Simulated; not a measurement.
# F6SnK2, a composed functional: a self-consistent calculation at fixed positions

Program: an electronic-structure code (development build), plane waves with its own PAW datasets. The cell is a known structure type with other elements put in, then strained and with its atoms displaced. It was generated, and needn't be a real material.

## Input

Lengths are in Å, energies in eV and positions fractional. Keys for the starting density, mixing and convergence are left out.

```yaml
crystal:
  lattice:
    - [5.919418, 0.029393, 0.073034]
    - [-2.934254, 5.193978, -0.054228]
    - [0.058833, -0.016475, 4.738379]
  atoms:
    - { symbol: F, position: [0.128451, 0.844934, 0.234473] }
    - { symbol: F, position: [0.159917, 0.303545, 0.263224] }
    - { symbol: F, position: [0.700583, 0.857082, 0.274271] }
    - { symbol: F, position: [0.845081, 0.152887, 0.747645] }
    - { symbol: F, position: [0.307604, 0.150307, 0.757268] }
    - { symbol: F, position: [0.847284, 0.690638, 0.730619] }
    - { symbol: Sn, position: [0.976285, 0.996162, 0.99576] }
    - { symbol: K, position: [0.333488, 0.678679, 0.717506] }
    - { symbol: K, position: [0.683955, 0.342094, 0.254566] }
kpoints:
  mp_grid: { grid: [2, 2, 2], shift: [0, 0, 0] }
magnetization:
  spin_polarized: false
scf:
  occupations: { method: fermi_dirac }
hamiltonian:
  pseudopotentials: { kind: paw }
  xc:
    exchange: pbe
    correlation: pbe
    exx: { coeff: 0.338, omega: 0.311 }
basis:
  ecutwfc: 420
```

## Result

The hybrid ran on the mesh above. Its free energy and density were then corrected to a 4×4×4 mesh, by adding the change that a PBE run showed between the two meshes.

- Free energy: -13963.4476 eV per cell, -1551.4942 eV per atom (its zero depends on the PAW datasets)
- Valence electrons: 74
- k-points at the start of the run: 8
- Spin: not polarised

Electrons near each atom are the smooth valence density's integral over a sphere (radii in Å: F 0.96, Sn 1.40, K 1.40). The spheres may overlap, only waves up to 11 Å⁻¹ are summed, and the values aren't ionic charges.

| Atom | Electrons |
|---|---|
| F 1 | 6.79 |
| F 2 | 6.75 |
| F 3 | 6.79 |
| F 4 | 6.79 |
| F 5 | 6.75 |
| F 6 | 6.76 |
| Sn 7 | 12.91 |
| K 8 | 7.79 |
| K 9 | 7.79 |

Long-wave Fourier components of the smooth valence density, as its integral over the cell times exp(-iG·r), in electrons:

| h k l | d, Å | Re | Im |
|---|---|---|---|
| 0 1 0 | 5.208 | 14.9 | 0.47 |
| 1 0 0 | 5.168 | 15.7 | 2.51 |
| 1 -1 0 | 5.124 | 14.3 | 0.57 |
| 0 0 1 | 4.737 | 7.41 | 0.20 |
| 1 0 1 | 3.524 | 11.5 | -0.76 |
| 1 -1 1 | 3.522 | 7.10 | -2.21 |
| 0 1 -1 | 3.517 | 11.5 | -1.93 |
| 0 1 1 | 3.492 | 8.02 | -0.63 |
| 1 0 -1 | 3.461 | 7.12 | 1.52 |
| 1 -1 -1 | 3.436 | 9.52 | -0.09 |
| 1 1 0 | 3.008 | 7.61 | 1.74 |
| 1 -2 0 | 2.982 | 7.84 | 1.69 |
| 2 -1 0 | 2.959 | 7.82 | -0.32 |
| 0 2 0 | 2.604 | -11.4 | 0.74 |

This state isn't known to be the ground state.
